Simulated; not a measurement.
# Cl3Be, r2SCAN: a self-consistent calculation at fixed positions

Program: an electronic-structure code (development build), plane waves with its own PAW datasets. The cell is a known structure type with other elements put in, then strained and with its atoms displaced. It was generated, and needn't be a real material.

## Input

Lengths are in Å, energies in eV and positions fractional. Keys for the starting density, mixing and convergence are left out.

```yaml
crystal:
  lattice:
    - [3.438583, -0.012696, -0.030254]
    - [-1.730287, 3.048142, 0.079289]
    - [-0.07409, 0.181435, 8.399057]
  atoms:
    - { symbol: Cl, position: [0.882363, 0.969355, 0.98016] }
    - { symbol: Cl, position: [0.360219, 0.776634, 0.349862] }
    - { symbol: Cl, position: [0.646392, 0.360134, 0.640151] }
    - { symbol: Be, position: [0.97218, 0.049027, 0.466008] }
kpoints:
  mp_grid: { grid: [6, 6, 2], shift: [0.0, 0.5, 0.5] }
magnetization:
  spin_polarized: false
scf:
  occupations: { method: fermi_dirac }
  lower_state_search: "off"
hamiltonian:
  pseudopotentials: { kind: paw }
  xc: r2scan
basis:
  ecutwfc: 500
```

## Result

- Free energy: -3346.4672 eV per cell, -836.6168 eV per atom (its zero depends on the PAW datasets)
- Energy extrapolated to zero smearing: -3346.4006 eV per cell
- Valence electrons: 23
- k-points at the start of the run: 36
- Spin: not polarised

Electrons near each atom are the smooth valence density's integral over a sphere (radii in Å: Cl 1.28, Be 1.31). The spheres may overlap, only waves up to 11 Å⁻¹ are summed, and the values aren't ionic charges.

| Atom | Electrons |
|---|---|
| Cl 1 | 5.85 |
| Cl 2 | 6.30 |
| Cl 3 | 6.19 |
| Be 4 | 1.65 |

Long-wave Fourier components of the smooth valence density, as its integral over the cell times exp(-iG·r), in electrons:

| h k l | d, Å | Re | Im |
|---|---|---|---|
| 0 0 1 | 8.392 | -2.98 | 0.29 |
| 0 0 2 | 4.196 | 3.05 | 1.27 |
| 0 1 0 | 3.040 | 2.13 | 1.34 |
| 1 -1 0 | 3.001 | -0.57 | 0.31 |
| 1 0 0 | 2.984 | -1.48 | 2.45 |
| 0 1 1 | 2.898 | 8.38 | -1.36 |
| 1 -1 -1 | 2.859 | 0.98 | 0.57 |
| 0 1 -1 | 2.820 | -0.60 | 2.07 |
| 1 0 1 | 2.817 | 0.30 | 2.23 |
| 1 0 -1 | 2.807 | 8.56 | 1.41 |
| 0 0 3 | 2.797 | 8.16 | 1.42 |
| 1 -1 1 | 2.794 | 7.89 | 4.40 |
| 0 1 2 | 2.513 | -1.85 | 2.73 |
| 1 -1 -2 | 2.484 | 6.86 | 2.28 |

This state isn't known to be the ground state.
